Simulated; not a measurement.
# Cs2AgAuBr6, PBE: a self-consistent calculation at fixed positions

Program: an electronic-structure code (development build), plane waves with its own PAW datasets. The cell is a known structure type with other elements put in, at an estimated volume. It was generated, and needn't be a real material.

## Input

Lengths are in Å, energies in eV and positions fractional. Keys for the starting density, mixing and convergence are left out.

```yaml
crystal:
  lattice:
    - [0.0, 5.427923, 5.427923]
    - [5.427923, 0.0, 5.427923]
    - [5.427923, 5.427923, 0.0]
  atoms:
    - { symbol: Cs, position: [0.25, 0.25, 0.25] }
    - { symbol: Cs, position: [0.75, 0.75, 0.75] }
    - { symbol: Ag, position: [0.5, 0.5, 0.5] }
    - { symbol: Au, position: [0.0, 0.0, 0.0] }
    - { symbol: Br, position: [0.76, 0.24, 0.24] }
    - { symbol: Br, position: [0.24, 0.76, 0.24] }
    - { symbol: Br, position: [0.24, 0.76, 0.76] }
    - { symbol: Br, position: [0.76, 0.24, 0.76] }
    - { symbol: Br, position: [0.24, 0.24, 0.76] }
    - { symbol: Br, position: [0.76, 0.76, 0.24] }
kpoints:
  mp_grid: { grid: [3, 3, 3], shift: [0.0, 0.0, 0.0] }
magnetization:
  spin_polarized: false
scf:
  occupations: { method: fermi_dirac }
  lower_state_search: "off"
hamiltonian:
  pseudopotentials: { kind: paw }
  xc: pbe
basis:
  ecutwfc: 420
```

## Result

- Free energy: -48789.2671 eV per cell, -4878.9267 eV per atom (its zero depends on the PAW datasets)
- Energy extrapolated to zero smearing: -48789.2012 eV per cell
- Valence electrons: 98
- k-points at the start of the run: 4
- Spin: not polarised

Electrons near each atom are the smooth valence density's integral over a sphere (radii in Å: Cs 1.40, Ag 1.40, Au 1.40, Br 1.40). The spheres may overlap, only waves up to 11 Å⁻¹ are summed, and the values aren't ionic charges.

| Atom | Electrons |
|---|---|
| Cs 1 | 6.68 |
| Cs 2 | 6.68 |
| Ag 3 | 17.85 |
| Au 4 | 17.80 |
| Br 5 | 6.07 |
| Br 6 | 6.07 |
| Br 7 | 6.07 |
| Br 8 | 6.07 |
| Br 9 | 6.07 |
| Br 10 | 6.07 |

Long-wave Fourier components of the smooth valence density, as its integral over the cell times exp(-iG·r), in electrons:

| h k l | d, Å | Re | Im |
|---|---|---|---|
| 0 0 1 | 6.268 | 1.85 | 0.00 |
| 0 1 0 | 6.268 | 1.85 | 0.00 |
| 1 0 0 | 6.268 | 1.85 | 0.00 |
| 1 1 1 | 6.268 | 1.85 | 0.00 |
| 0 1 1 | 5.428 | 31.0 | 0.00 |
| 1 0 1 | 5.428 | 31.0 | 0.00 |
| 1 1 0 | 5.428 | 31.0 | 0.00 |
| 1 2 1 | 3.838 | 29.1 | 0.00 |
| 2 1 1 | 3.838 | 29.1 | 0.00 |
| 0 1 -1 | 3.838 | 29.1 | 0.00 |
| 1 0 -1 | 3.838 | 29.1 | 0.00 |
| 1 1 2 | 3.838 | 29.1 | 0.00 |
| 1 -1 0 | 3.838 | 29.1 | 0.00 |
| 0 2 1 | 3.273 | -1.29 | 0.00 |

This state isn't known to be the ground state.
